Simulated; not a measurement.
# Rb2Ga2H8, r2SCAN: a self-consistent calculation at fixed positions

Program: an electronic-structure code (development build), plane waves with its own PAW datasets. The cell is a known structure type with other elements put in, at an estimated volume. It was generated, and needn't be a real material.

## Input

Lengths are in Å, energies in eV and positions fractional. Keys for the starting density, mixing and convergence are left out.

```yaml
crystal:
  lattice:
    - [5.828024, 0.0, 0.0]
    - [0.0, 5.828024, 0.0]
    - [0.0, 0.0, 4.245997]
  atoms:
    - { symbol: Rb, position: [0.25, 0.25, 0.3463] }
    - { symbol: Rb, position: [0.75, 0.75, 0.6537] }
    - { symbol: Ga, position: [0.25, 0.75, 0.0] }
    - { symbol: Ga, position: [0.75, 0.25, 0.0] }
    - { symbol: H, position: [0.4266, 0.75, 0.1742] }
    - { symbol: H, position: [0.75, 0.4266, 0.1742] }
    - { symbol: H, position: [0.0734, 0.75, 0.1742] }
    - { symbol: H, position: [0.75, 0.0734, 0.1742] }
    - { symbol: H, position: [0.9266, 0.25, 0.8258] }
    - { symbol: H, position: [0.25, 0.5734, 0.8258] }
    - { symbol: H, position: [0.5734, 0.25, 0.8258] }
    - { symbol: H, position: [0.25, 0.9266, 0.8258] }
kpoints:
  mp_grid: { grid: [3, 3, 4], shift: [0.5, 0.5, 0.5] }
magnetization:
  spin_polarized: false
scf:
  occupations: { method: methfessel_paxton, width: 0.0211 }
  lower_state_search: "off"
hamiltonian:
  pseudopotentials: { kind: paw }
  xc: r2scan
basis:
  ecutwfc: 500
```

## Result

- Free energy: -14258.3449 eV per cell, -1188.1954 eV per atom (its zero depends on the PAW datasets)
- Energy extrapolated to zero smearing: -14258.3449 eV per cell
- Valence electrons: 52
- k-points at the start of the run: 6
- Spin: not polarised

Electrons near each atom are the smooth valence density's integral over a sphere (radii in Å: Rb 1.40, Ga 1.40, H 0.66). The spheres may overlap, only waves up to 11 Å⁻¹ are summed, and the values aren't ionic charges.

| Atom | Electrons |
|---|---|
| Rb 1 | 7.49 |
| Rb 2 | 7.49 |
| Ga 3 | 14.08 |
| Ga 4 | 14.08 |
| H 5 | 0.90 |
| H 6 | 0.90 |
| H 7 | 0.90 |
| H 8 | 0.90 |
| H 9 | 0.90 |
| H 10 | 0.90 |
| H 11 | 0.90 |
| H 12 | 0.90 |

Long-wave Fourier components of the smooth valence density, as its integral over the cell times exp(-iG·r), in electrons:

| h k l | d, Å | Re | Im |
|---|---|---|---|
| 0 0 1 | 4.246 | 18.0 | 0.00 |
| 1 1 0 | 4.121 | 12.8 | 0.00 |
| 1 -1 0 | 4.121 | -12.8 | 0.00 |
| 0 1 1 | 3.432 | -6.31 | 0.00 |
| 0 1 -1 | 3.432 | 6.31 | 0.00 |
| 1 0 1 | 3.432 | -6.31 | 0.00 |
| 1 0 -1 | 3.432 | 6.31 | 0.00 |
| 1 1 1 | 2.957 | 23.9 | 0.00 |
| 1 1 -1 | 2.957 | 23.9 | 0.00 |
| 1 -1 1 | 2.957 | -23.9 | 0.00 |
| 1 -1 -1 | 2.957 | -23.9 | 0.00 |
| 0 2 0 | 2.914 | -27.1 | 0.00 |
| 2 0 0 | 2.914 | -27.1 | 0.00 |
| 0 2 1 | 2.403 | -12.9 | 0.00 |

This state isn't known to be the ground state.
